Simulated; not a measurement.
# CSn6Mn6, a composed functional: a self-consistent calculation at fixed positions

Program: an electronic-structure code (development build), plane waves with its own PAW datasets. The cell is a known structure type with other elements put in, then strained and with its atoms displaced. It was generated, and needn't be a real material.

## Input

Lengths are in Å, energies in eV and positions fractional. Keys for the starting density, mixing and convergence are left out.

```yaml
crystal:
  lattice:
    - [2.762246, 4.672172, -0.063943]
    - [-2.74845, 4.664206, 0.015018]
    - [-0.128836, -0.046089, 8.957807]
  atoms:
    - { symbol: C, position: [0.015764, 0.992593, 0.0013] }
    - { symbol: Sn, position: [0.342224, 0.351315, 0.502453] }
    - { symbol: Sn, position: [0.664995, 0.667418, 0.50617] }
    - { symbol: Sn, position: [0.321058, 0.343603, 0.997101] }
    - { symbol: Sn, position: [0.674245, 0.65184, 0.004723] }
    - { symbol: Sn, position: [0.987286, 0.009143, 0.66049] }
    - { symbol: Sn, position: [0.992546, 0.019989, 0.343678] }
    - { symbol: Mn, position: [0.504342, 0.495633, 0.761124] }
    - { symbol: Mn, position: [0.498212, 0.000283, 0.750879] }
    - { symbol: Mn, position: [0.016644, 0.479945, 0.752374] }
    - { symbol: Mn, position: [0.021767, 0.506172, 0.242329] }
    - { symbol: Mn, position: [0.49022, 0.998206, 0.254449] }
    - { symbol: Mn, position: [0.500922, 0.48494, 0.251231] }
kpoints:
  mp_grid: { grid: [4, 4, 2], shift: [0.5, 0.0, 0.0] }
magnetization:
  spin_polarized: false
scf:
  occupations: { method: fermi_dirac }
  lower_state_search: "off"
hamiltonian:
  pseudopotentials: { kind: paw }
  xc: { exchange: r2scan, correlation: pbe }
basis:
  ecutwfc: 500
```

## Result

- Free energy: -59887.7848 eV per cell, -4606.7527 eV per atom (its zero depends on the PAW datasets)
- Energy extrapolated to zero smearing: -59887.4068 eV per cell
- Valence electrons: 178
- k-points at the start of the run: 16
- Spin: not polarised

Electrons near each atom are the smooth valence density's integral over a sphere (radii in Å: C 1.06, Sn 1.40, Mn 1.40). The spheres may overlap, only waves up to 11 Å⁻¹ are summed, and the values aren't ionic charges.

| Atom | Electrons |
|---|---|
| C 1 | 2.97 |
| Sn 2 | 12.37 |
| Sn 3 | 12.34 |
| Sn 4 | 12.38 |
| Sn 5 | 12.33 |
| Sn 6 | 12.30 |
| Sn 7 | 12.30 |
| Mn 8 | 14.56 |
| Mn 9 | 14.49 |
| Mn 10 | 14.54 |
| Mn 11 | 14.51 |
| Mn 12 | 14.46 |
| Mn 13 | 14.56 |

Long-wave Fourier components of the smooth valence density, as its integral over the cell times exp(-iG·r), in electrons:

| h k l | d, Å | Re | Im |
|---|---|---|---|
| 0 0 1 | 8.955 | -8.89 | 0.70 |
| 1 0 0 | 4.750 | -22.0 | -2.41 |
| 0 1 0 | 4.739 | -24.7 | -3.91 |
| 1 1 0 | 4.668 | -20.1 | 1.72 |
| 0 0 2 | 4.477 | -38.4 | 0.74 |
| 1 0 -1 | 4.249 | -4.93 | -1.37 |
| 0 1 1 | 4.223 | -9.53 | 0.34 |
| 1 1 -1 | 4.157 | -10.8 | -0.41 |
| 0 1 -1 | 4.155 | -11.4 | 0.32 |
| 1 0 1 | 4.145 | -7.51 | -1.47 |
| 1 1 1 | 4.122 | -7.55 | -0.98 |
| 1 0 -2 | 3.308 | -0.97 | 4.92 |
| 0 1 2 | 3.287 | -0.67 | 3.87 |
| 1 1 -2 | 3.248 | 1.39 | -3.66 |

This state isn't known to be the ground state.
